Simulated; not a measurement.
# ScCo2, a composed functional: a self-consistent calculation at fixed positions

Program: an electronic-structure code (development build), plane waves with its own PAW datasets. The cell is a known structure type with other elements put in, at an estimated volume. It was generated, and needn't be a real material.

## Input

Lengths are in Å, energies in eV and positions fractional. Keys for the starting density, mixing and convergence are left out.

```yaml
crystal:
  lattice:
    - [0.0, 2.61721503, 2.61721503]
    - [2.61721503, 0.0, 2.61721503]
    - [2.61721503, 2.61721503, 0.0]
  atoms:
    - { symbol: Sc, position: [0.0, 0.0, 0.0] }
    - { symbol: Co, position: [0.25, 0.25, 0.25], spin: 3.0 }
    - { symbol: Co, position: [0.75, 0.75, 0.75], spin: 3.0 }
kpoints:
  mp_grid: { grid: [6, 6, 6], shift: [0, 0, 0] }
magnetization:
  spin_polarized: true
scf:
  occupations: { method: fermi_dirac }
hamiltonian:
  pseudopotentials: { kind: paw }
  xc:
    exchange: hjs_pbesol
    correlation: pbesol
    exx: { coeff: 0.17, omega: 0.231 }
basis:
  ecutwfc: 420
```

## Result

- Free energy: -12308.6018 eV per cell, -4102.8673 eV per atom (its zero depends on the PAW datasets)
- Energy extrapolated to zero smearing: -12308.5774 eV per cell
- Valence electrons: 45
- k-points at the start of the run: 16
- Spin: collinear, with every site's spin moment under 0.01 μB

Electrons near each atom are the smooth valence density's integral over a sphere (radii in Å: Sc 1.40, Co 1.39). The spheres may overlap, only waves up to 11 Å⁻¹ are summed, and the values aren't ionic charges.

| Atom | Electrons |
|---|---|
| Sc 1 | 11.02 |
| Co 2 | 17.25 |
| Co 3 | 17.25 |

Long-wave Fourier components of the smooth valence density, as its integral over the cell times exp(-iG·r), in electrons:

| h k l | d, Å | Re | Im |
|---|---|---|---|
| 0 0 1 | 3.022 | 6.43 | 0.00 |
| 0 1 0 | 3.022 | 6.43 | 0.00 |
| 1 0 0 | 3.022 | 6.43 | 0.00 |
| 1 1 1 | 3.022 | 6.43 | 0.00 |
| 0 1 1 | 2.617 | -17.8 | 0.00 |
| 1 0 1 | 2.617 | -17.8 | 0.00 |
| 1 1 0 | 2.617 | -17.8 | 0.00 |
| 0 1 -1 | 1.851 | 21.6 | 0.00 |
| 1 0 -1 | 1.851 | 21.6 | 0.00 |
| 1 1 2 | 1.851 | 21.6 | 0.00 |
| 1 2 1 | 1.851 | 21.6 | 0.00 |
| 1 -1 0 | 1.851 | 21.6 | 0.00 |
| 2 1 1 | 1.851 | 21.6 | 0.00 |
| 0 1 2 | 1.578 | 2.62 | 0.00 |

This state isn't known to be the ground state.
